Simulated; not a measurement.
# Hg6Si2F7, a composed functional: a self-consistent calculation at fixed positions

Program: an electronic-structure code (development build), plane waves with its own PAW datasets. The cell is a known structure type with other elements put in, at an estimated volume. It was generated, and needn't be a real material.

## Input

Lengths are in Å, energies in eV and positions fractional. Keys for the starting density, mixing and convergence are left out.

```yaml
crystal:
  lattice:
    - [6.094865, 3.980976, 0.0]
    - [6.094865, -3.980976, 0.0]
    - [2.3001, 0.0, -5.771088]
  atoms:
    - { symbol: Hg, position: [0.114, 0.114, 0.951] }
    - { symbol: Hg, position: [0.886, 0.886, 0.049] }
    - { symbol: Hg, position: [0.3578, 0.8732, 0.4211] }
    - { symbol: Hg, position: [0.1268, 0.6422, 0.5789] }
    - { symbol: Hg, position: [0.6422, 0.1268, 0.5789] }
    - { symbol: Hg, position: [0.8732, 0.3578, 0.4211] }
    - { symbol: Si, position: [0.6491, 0.6491, 0.895] }
    - { symbol: Si, position: [0.3509, 0.3509, 0.105] }
    - { symbol: F, position: [0.303, 0.303, 0.887] }
    - { symbol: F, position: [0.697, 0.697, 0.113] }
    - { symbol: F, position: [0.479, 0.143, 0.272] }
    - { symbol: F, position: [0.857, 0.521, 0.728] }
    - { symbol: F, position: [0.521, 0.857, 0.728] }
    - { symbol: F, position: [0.143, 0.479, 0.272] }
    - { symbol: F, position: [0.5, 0.5, 0.0] }
kpoints:
  mp_grid: { grid: [3, 3, 3], shift: [0.0, 0.0, 0.0] }
magnetization:
  spin_polarized: false
scf:
  occupations: { method: fermi_dirac, width: 0.13 }
  lower_state_search: "off"
hamiltonian:
  pseudopotentials: { kind: paw }
  xc: { exchange: { rpbe: 0.2, b88: 0.8 }, correlation: lyp }
basis:
  ecutwfc: 420
```

## Result

- Free energy: -89962.0162 eV per cell, -5997.4677 eV per atom (its zero depends on the PAW datasets)
- Energy extrapolated to zero smearing: -89961.9063 eV per cell
- Valence electrons: 177
- k-points at the start of the run: 10
- Spin: not polarised

Electrons near each atom are the smooth valence density's integral over a sphere (radii in Å: Hg 1.40, Si 1.40, F 0.96). The spheres may overlap, only waves up to 11 Å⁻¹ are summed, and the values aren't ionic charges.

| Atom | Electrons |
|---|---|
| Hg 1 | 18.65 |
| Hg 2 | 18.65 |
| Hg 3 | 18.65 |
| Hg 4 | 18.65 |
| Hg 5 | 18.65 |
| Hg 6 | 18.65 |
| Si 7 | 6.57 |
| Si 8 | 6.57 |
| F 9 | 6.80 |
| F 10 | 6.80 |
| F 11 | 6.80 |
| F 12 | 6.80 |
| F 13 | 6.80 |
| F 14 | 6.80 |
| F 15 | 6.88 |

Long-wave Fourier components of the smooth valence density, as its integral over the cell times exp(-iG·r), in electrons:

| h k l | d, Å | Re | Im |
|---|---|---|---|
| 0 1 0 | 6.513 | 10.6 | 0.00 |
| 1 0 0 | 6.513 | 10.6 | 0.00 |
| 0 0 1 | 5.771 | -11.4 | 0.00 |
| 1 1 0 | 5.662 | -10.8 | 0.00 |
| 1 1 1 | 5.093 | -9.22 | 0.00 |
| 0 1 1 | 4.864 | 10.6 | 0.00 |
| 1 0 1 | 4.864 | 10.6 | 0.00 |
| 1 -1 0 | 3.981 | -21.2 | 0.00 |
| 0 1 -1 | 3.924 | 9.89 | 0.00 |
| 1 0 -1 | 3.924 | 9.89 | 0.00 |
| 1 2 1 | 3.492 | -4.93 | 0.00 |
| 2 1 1 | 3.492 | -4.93 | 0.00 |
| 1 1 -1 | 3.453 | 3.68 | 0.00 |
| 1 2 0 | 3.411 | 0.08 | 0.00 |

This state isn't known to be the ground state.
